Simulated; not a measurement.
# ZnClC2H6, a composed functional: a self-consistent calculation at fixed positions

Program: an electronic-structure code (development build), plane waves with its own PAW datasets. The system is an isolated atom, molecule or cluster in a periodic box.

## Input

Lengths are in Å, energies in eV and positions fractional. Keys for the starting density, mixing and convergence are left out.

```yaml
crystal:
  lattice:
    - [13.114519, 0.0, 0.0]
    - [0.0, 13.114519, 0.0]
    - [0.0, 0.0, 13.114519]
  atoms:
    - { symbol: Zn, position: [0.5, 0.5, 0.5] }
    - { symbol: Cl, position: [0.658127826, 0.5, 0.5] }
    - { symbol: C, position: [0.429817345, 0.621559923, 0.5] }
    - { symbol: H, position: [0.416103537, 0.645312936, 0.578458022] }
    - { symbol: H, position: [0.474947054, 0.679286257, 0.460770989] }
    - { symbol: H, position: [0.35726002, 0.611339616, 0.460770989] }
    - { symbol: C, position: [0.429817345, 0.378440077, 0.5] }
    - { symbol: H, position: [0.416103537, 0.354687064, 0.578458022] }
    - { symbol: H, position: [0.35726002, 0.388660384, 0.460770989] }
    - { symbol: H, position: [0.474947054, 0.320713743, 0.460770989] }
kpoints:
  mp_grid: { grid: [1, 1, 1], shift: [0.0, 0.0, 0.0] }
magnetization:
  spin_polarized: false
scf:
  occupations: { method: fermi_dirac }
  lower_state_search: "off"
hamiltonian:
  pseudopotentials: { kind: paw }
  xc:
    exchange: { pbe: { weight: 1.0, kappa: 0.968, mu: 0.2433 } }
    correlation: pbesol
total_charge: -1
basis:
  ecutwfc: 420
```

## Result

- Free energy: -5033.5003 eV per cell, -503.3500 eV per atom (its zero depends on the PAW datasets)
- Energy extrapolated to zero smearing: -5033.5003 eV per cell
- Valence electrons: 34
- k-points at the start of the run: 1
- Spin: not polarised

Electrons near each atom are the smooth valence density's integral over a sphere (radii in Å: Zn 1.40, Cl 1.28, C 1.06, H 0.66). The spheres may overlap, only waves up to 11 Å⁻¹ are summed, and the values aren't ionic charges.

| Atom | Electrons |
|---|---|
| Zn 1 | 12.31 |
| Cl 2 | 6.32 |
| C 3 | 4.52 |
| H 4 | 0.88 |
| H 5 | 0.88 |
| H 6 | 0.88 |
| C 7 | 4.52 |
| H 8 | 0.88 |
| H 9 | 0.88 |
| H 10 | 0.88 |

Long-wave Fourier components of the smooth valence density, as its integral over the cell times exp(-iG·r), in electrons:

| h k l | d, Å | Re | Im |
|---|---|---|---|
| 0 0 1 | 13.114 | -32.7 | -0.03 |
| 0 1 0 | 13.114 | -28.3 | 0.00 |
| 1 0 0 | 13.114 | -27.8 | -0.35 |
| 0 1 1 | 9.273 | 27.2 | 0.00 |
| 0 1 -1 | 9.273 | 27.2 | 0.00 |
| 1 0 1 | 9.273 | 26.8 | 0.24 |
| 1 0 -1 | 9.273 | 26.8 | 0.30 |
| 1 1 0 | 9.273 | 23.0 | -1.49 |
| 1 -1 0 | 9.273 | 23.0 | -1.49 |
| 1 1 1 | 7.572 | -22.2 | 1.52 |
| 1 1 -1 | 7.572 | -22.3 | 1.41 |
| 1 -1 1 | 7.572 | -22.2 | 1.52 |
| 1 -1 -1 | 7.572 | -22.3 | 1.41 |
| 0 0 2 | 6.557 | 29.1 | 0.20 |

This state isn't known to be the ground state.
